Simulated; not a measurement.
# Ti2KF6O, LDA +U: a self-consistent calculation at fixed positions

Program: an electronic-structure code (development build), plane waves with its own PAW datasets. The cell is a known structure type with other elements put in, then strained and with its atoms displaced. It was generated, and needn't be a real material.

## Input

Lengths are in Å, energies in eV and positions fractional. Keys for the starting density, mixing and convergence are left out.

```yaml
crystal:
  lattice:
    - [-0.06114, 3.861868, 3.939398]
    - [3.758903, -0.05159, 3.929848]
    - [3.743274, 3.836689, -0.035961]
  atoms:
    - { symbol: Ti, position: [0.205648, 0.276904, 0.271895], spin: 1.0 }
    - { symbol: Ti, position: [0.730192, 0.725424, 0.771089], spin: 1.0 }
    - { symbol: K, position: [0.527235, 0.534638, 0.494839], spin: 0.0 }
    - { symbol: F, position: [0.764897, 0.2369, 0.17176], spin: 0.0 }
    - { symbol: F, position: [0.193325, 0.800901, 0.233337], spin: 0.0 }
    - { symbol: F, position: [0.251292, 0.769893, 0.792965], spin: 0.0 }
    - { symbol: F, position: [0.790462, 0.221545, 0.729183], spin: 0.0 }
    - { symbol: F, position: [0.233746, 0.215329, 0.74031], spin: 0.0 }
    - { symbol: F, position: [0.791893, 0.765856, 0.19966], spin: 0.0 }
    - { symbol: O, position: [0.987251, 0.013039, 0.049323], spin: 0.0 }
kpoints:
  mp_grid: { grid: [4, 4, 4], shift: [0.5, 0.0, 0.0] }
magnetization:
  spin_polarized: true
scf:
  occupations: { method: fermi_dirac }
hamiltonian:
  pseudopotentials: { kind: paw }
  xc: lda
  hubbard:
    projectors: all-electron-ortho-atomic
    sites:
      - { species: Ti, l: d, u_eff: 2.65 }
      - { species: F, l: p, u_eff: 0.0 }
    v: [{ species: [Ti, F], l: [d, p], v: 0.72, r_cut: 2.904 }]
basis:
  ecutwfc: 420
```

## Result

- Free energy: -11697.5464 eV per cell, -1169.7546 eV per atom (its zero depends on the PAW datasets)
- Energy extrapolated to zero smearing: -11697.5071 eV per cell
- Valence electrons: 81
- k-points at the start of the run: 32
- Spin: collinear
- Total spin moment of the cell: about 3.0 μB

Electrons near each atom are the smooth valence density's integral over a sphere (radii in Å: Ti 1.40, K 1.40, F 0.96, O 0.95). The spheres may overlap, only waves up to 11 Å⁻¹ are summed, and the values aren't ionic charges. The spin moments are the program's own, from other spheres that don't overlap.

| Atom | Electrons | Spin moment, μB |
|---|---|---|
| Ti 1 | 10.34 | 1.63 |
| Ti 2 | 10.33 | 1.67 |
| K 3 | 8.82 | -0.01 |
| F 4 | 6.84 | -0.03 |
| F 5 | 6.74 | -0.21 |
| F 6 | 6.71 | 0.00 |
| F 7 | 6.72 | -0.04 |
| F 8 | 6.67 | -0.07 |
| F 9 | 6.74 | -0.07 |
| O 10 | 5.76 | -0.61 |

Long-wave Fourier components of the smooth valence density, as its integral over the cell times exp(-iG·r), in electrons:

| h k l | d, Å | Re | Im |
|---|---|---|---|
| 1 0 0 | 4.504 | 6.30 | 1.70 |
| 0 1 0 | 4.489 | 1.79 | 1.01 |
| 0 0 1 | 4.463 | 3.94 | -0.67 |
| 1 1 1 | 4.408 | 8.53 | 1.83 |
| 1 1 0 | 3.952 | 6.52 | -6.62 |
| 1 0 1 | 3.874 | 5.93 | -2.98 |
| 0 1 1 | 3.781 | 6.86 | 2.25 |
| 0 1 -1 | 2.776 | 11.8 | 3.34 |
| 2 1 1 | 2.757 | 11.3 | -2.09 |
| 1 0 -1 | 2.748 | 12.0 | 8.49 |
| 1 -1 0 | 2.734 | 12.9 | 1.42 |
| 1 2 1 | 2.716 | 12.5 | -5.23 |
| 1 1 2 | 2.679 | 13.5 | -4.16 |
| 2 1 0 | 2.377 | -1.38 | 2.91 |

This state isn't known to be the ground state.
